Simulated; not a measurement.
# Bi8Ti4, PBE: a self-consistent calculation at fixed positions

Program: an electronic-structure code (development build), plane waves with its own PAW datasets. The cell is a crystal's, with a point defect. It was generated, and needn't be a real material.

## Input

Lengths are in Å, energies in eV and positions fractional. Keys for the starting density, mixing and convergence are left out.

```yaml
crystal:
  lattice:
    - [-5.547342, 0.057312, -0.022762]
    - [2.812141, 0.04601, 9.415236]
    - [2.722399, 5.02947, 0.050904]
  atoms:
    - { symbol: Bi, position: [0.088129, 0.119155, 0.266994] }
    - { symbol: Bi, position: [0.163077, 0.369643, 0.222001] }
    - { symbol: Bi, position: [0.953007, 0.898278, 0.759988] }
    - { symbol: Bi, position: [0.793115, 0.585935, 0.73051] }
    - { symbol: Bi, position: [0.417927, 0.243672, 0.926908] }
    - { symbol: Ti, position: [0.856242, 0.265542, 0.575081] }
    - { symbol: Bi, position: [0.523395, 0.752191, 0.043347] }
    - { symbol: Bi, position: [0.204988, 0.753909, 0.398701] }
    - { symbol: Bi, position: [0.511313, 0.98648, 0.258317] }
    - { symbol: Ti, position: [0.773739, 0.488172, 0.25998] }
    - { symbol: Ti, position: [0.472124, 0.011438, 0.706135] }
    - { symbol: Ti, position: [0.269268, 0.537334, 0.788707] }
kpoints:
  mp_grid: { grid: [4, 2, 4], shift: [0.0, 0.5, 0.5] }
magnetization:
  spin_polarized: false
scf:
  occupations: { method: fermi_dirac }
  lower_state_search: "off"
hamiltonian:
  pseudopotentials: { kind: paw }
  xc: pbe
basis:
  ecutwfc: 420
```

## Result

- Free energy: -109162.2999 eV per cell, -9096.8583 eV per atom (its zero depends on the PAW datasets)
- Energy extrapolated to zero smearing: -109162.1294 eV per cell
- Valence electrons: 168
- k-points at the start of the run: 16
- Spin: not polarised

Electrons near each atom are the smooth valence density's integral over a sphere (radii in Å: Bi 1.40, Ti 1.40). The spheres may overlap, only waves up to 11 Å⁻¹ are summed, and the values aren't ionic charges.

| Atom | Electrons |
|---|---|
| Bi 1 | 13.29 |
| Bi 2 | 13.22 |
| Bi 3 | 13.01 |
| Bi 4 | 13.02 |
| Bi 5 | 13.05 |
| Ti 6 | 10.79 |
| Bi 7 | 13.15 |
| Bi 8 | 13.10 |
| Bi 9 | 13.24 |
| Ti 10 | 10.98 |
| Ti 11 | 11.03 |
| Ti 12 | 11.21 |

Long-wave Fourier components of the smooth valence density, as the integral over the cell of the density times exp(-iG·r), in electrons:

| h k l | d, Å | Re | Im |
|---|---|---|---|
| 0 1 0 | 9.403 | 2.69 | 0.65 |
| 0 0 1 | 5.057 | 2.10 | -2.61 |
| 1 0 0 | 4.747 | -3.03 | -9.59 |
| 1 -1 0 | 4.747 | -8.08 | 0.80 |
| 0 2 0 | 4.701 | 4.15 | 0.29 |
| 1 -1 -1 | 4.687 | 8.64 | -1.23 |
| 1 0 -1 | 4.654 | -9.02 | -3.49 |
| 0 1 1 | 4.483 | -14.1 | -2.92 |
| 0 1 -1 | 4.424 | 5.97 | 3.00 |
| 1 1 0 | 3.864 | -15.5 | -12.8 |
| 1 -2 0 | 3.863 | -5.20 | 6.42 |
| 1 -2 -1 | 3.850 | -6.99 | -7.56 |
| 1 1 -1 | 3.795 | 10.0 | 0.98 |
| 0 2 1 | 3.471 | 2.10 | 6.01 |

This state isn't known to be the ground state.
